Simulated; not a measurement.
# O6CrSr2Ni, a composed functional: a self-consistent calculation at fixed positions

Program: an electronic-structure code (development build), plane waves with its own PAW datasets. The cell is a known structure type with other elements put in, at an estimated volume. It was generated, and needn't be a real material.

## Input

Lengths are in Å, energies in eV and positions fractional. Keys for the starting density, mixing and convergence are left out.

```yaml
crystal:
  lattice:
    - [0.0, 3.89510329, 3.89510329]
    - [3.89510329, 0.0, 3.89510329]
    - [3.89510329, 3.89510329, 0.0]
  atoms:
    - { symbol: O, position: [0.75, 0.25, 0.25] }
    - { symbol: O, position: [0.25, 0.75, 0.25] }
    - { symbol: O, position: [0.25, 0.75, 0.75] }
    - { symbol: O, position: [0.75, 0.25, 0.75] }
    - { symbol: O, position: [0.25, 0.25, 0.75] }
    - { symbol: O, position: [0.75, 0.75, 0.25] }
    - { symbol: Cr, position: [0.5, 0.5, 0.5] }
    - { symbol: Sr, position: [0.25, 0.25, 0.25] }
    - { symbol: Sr, position: [0.75, 0.75, 0.75] }
    - { symbol: Ni, position: [0.0, 0.0, 0.0] }
kpoints:
  mp_grid: { grid: [4, 4, 4], shift: [0.0, 0.0, 0.0] }
magnetization:
  spin_polarized: false
scf:
  occupations: { method: fermi_dirac }
  lower_state_search: "off"
hamiltonian:
  pseudopotentials: { kind: paw }
  xc: { exchange: { rpbe: 0.14, b88: 0.86 }, correlation: pbesol }
basis:
  ecutwfc: 420
```

## Result

- Free energy: -19792.6666 eV per cell, -1979.2667 eV per atom (its zero depends on the PAW datasets)
- Energy extrapolated to zero smearing: -19792.5200 eV per cell
- Valence electrons: 88
- k-points at the start of the run: 8
- Spin: not polarised

Electrons near each atom are the smooth valence density's integral over a sphere (radii in Å: O 0.95, Cr 1.40, Sr 1.40, Ni 1.38). The spheres may overlap, only waves up to 11 Å⁻¹ are summed, and the values aren't ionic charges.

| Atom | Electrons |
|---|---|
| O 1 | 5.64 |
| O 2 | 5.64 |
| O 3 | 5.64 |
| O 4 | 5.64 |
| O 5 | 5.64 |
| O 6 | 5.64 |
| Cr 7 | 14.30 |
| Sr 8 | 8.04 |
| Sr 9 | 8.04 |
| Ni 10 | 18.39 |

Long-wave Fourier components of the smooth valence density, as its integral over the cell times exp(-iG·r), in electrons:

| h k l | d, Å | Re | Im |
|---|---|---|---|
| 0 0 1 | 4.498 | 4.24 | 0.00 |
| 0 1 0 | 4.498 | 4.24 | 0.00 |
| 1 0 0 | 4.498 | 4.24 | 0.00 |
| 1 1 1 | 4.498 | 4.24 | 0.00 |
| 0 1 1 | 3.895 | 23.5 | 0.00 |
| 1 0 1 | 3.895 | 23.5 | 0.00 |
| 1 1 0 | 3.895 | 23.5 | 0.00 |
| 1 2 1 | 2.754 | 21.3 | 0.00 |
| 2 1 1 | 2.754 | 21.3 | 0.00 |
| 0 1 -1 | 2.754 | 21.3 | 0.00 |
| 1 0 -1 | 2.754 | 21.3 | 0.00 |
| 1 1 2 | 2.754 | 21.3 | 0.00 |
| 1 -1 0 | 2.754 | 21.3 | 0.00 |
| 1 1 -1 | 2.349 | 4.13 | 0.00 |

This state isn't known to be the ground state.
